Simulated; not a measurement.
# InLu3N, a composed functional +U: a self-consistent calculation at fixed positions

Program: an electronic-structure code (development build), plane waves with its own PAW datasets. The cell matches entry 1533904 of the Crystallography Open Database, at 1.024 times its volume per atom.

## Input

Lengths are in Å, energies in eV and positions fractional. Keys for the starting density, mixing and convergence are left out.

```yaml
crystal:
  lattice:
    - [4.709439, 0.0, 0.0]
    - [0.0, 4.709439, 0.0]
    - [0.0, 0.0, 4.709439]
  atoms:
    - { symbol: In, position: [0.0, 0.0, 0.0] }
    - { symbol: Lu, position: [0.5, 0.5, 0.0] }
    - { symbol: Lu, position: [0.0, 0.5, 0.5] }
    - { symbol: Lu, position: [0.5, 0.0, 0.5] }
    - { symbol: "N", position: [0.5, 0.5, 0.5] }
kpoints:
  mp_grid: { grid: [4, 4, 4], shift: [0.5, 0.5, 0.5] }
magnetization:
  spin_polarized: false
scf:
  occupations: { method: methfessel_paxton, width: 0.0153 }
  lower_state_search: "off"
hamiltonian:
  pseudopotentials: { kind: paw }
  xc: { exchange: rpbe, correlation: lda }
  hubbard:
    projectors: all-electron-ortho-atomic
    sites: [{ species: In, l: d, u_eff: 5.89 }]
basis:
  ecutwfc: 420
```

## Result

- Free energy: -50540.7810 eV per cell, -10108.1562 eV per atom (its zero depends on the PAW datasets)
- Energy extrapolated to zero smearing: -50540.7807 eV per cell
- Valence electrons: 93
- k-points at the start of the run: 4
- Spin: not polarised

Electrons near each atom are the smooth valence density's integral over a sphere (radii in Å: In 1.40, Lu 1.40, N 1.02). The spheres may overlap, only waves up to 11 Å⁻¹ are summed, and the values aren't ionic charges.

| Atom | Electrons |
|---|---|
| In 1 | 11.62 |
| Lu 2 | 22.98 |
| Lu 3 | 22.98 |
| Lu 4 | 22.98 |
| N 5 | 4.96 |

Eigenvalues of the Hubbard occupation matrices (for one spin):

- In 1 4d: 1.00 1.00 1.00 1.00 1.00

Long-wave Fourier components of the smooth valence density, as its integral over the cell times exp(-iG·r), in electrons:

| h k l | d, Å | Re | Im |
|---|---|---|---|
| 0 0 1 | 4.709 | -15.1 | 0.00 |
| 0 1 0 | 4.709 | -15.1 | 0.00 |
| 1 0 0 | 4.709 | -15.1 | 0.00 |
| 0 1 1 | 3.330 | -6.07 | 0.00 |
| 0 1 -1 | 3.330 | -6.07 | 0.00 |
| 1 0 1 | 3.330 | -6.07 | 0.00 |
| 1 0 -1 | 3.330 | -6.07 | 0.00 |
| 1 1 0 | 3.330 | -6.07 | 0.00 |
| 1 -1 0 | 3.330 | -6.07 | 0.00 |
| 1 1 1 | 2.719 | 52.2 | 0.00 |
| 1 1 -1 | 2.719 | 52.2 | 0.00 |
| 1 -1 1 | 2.719 | 52.2 | 0.00 |
| 1 -1 -1 | 2.719 | 52.2 | 0.00 |
| 0 0 2 | 2.355 | 52.3 | 0.00 |

This state isn't known to be the ground state.
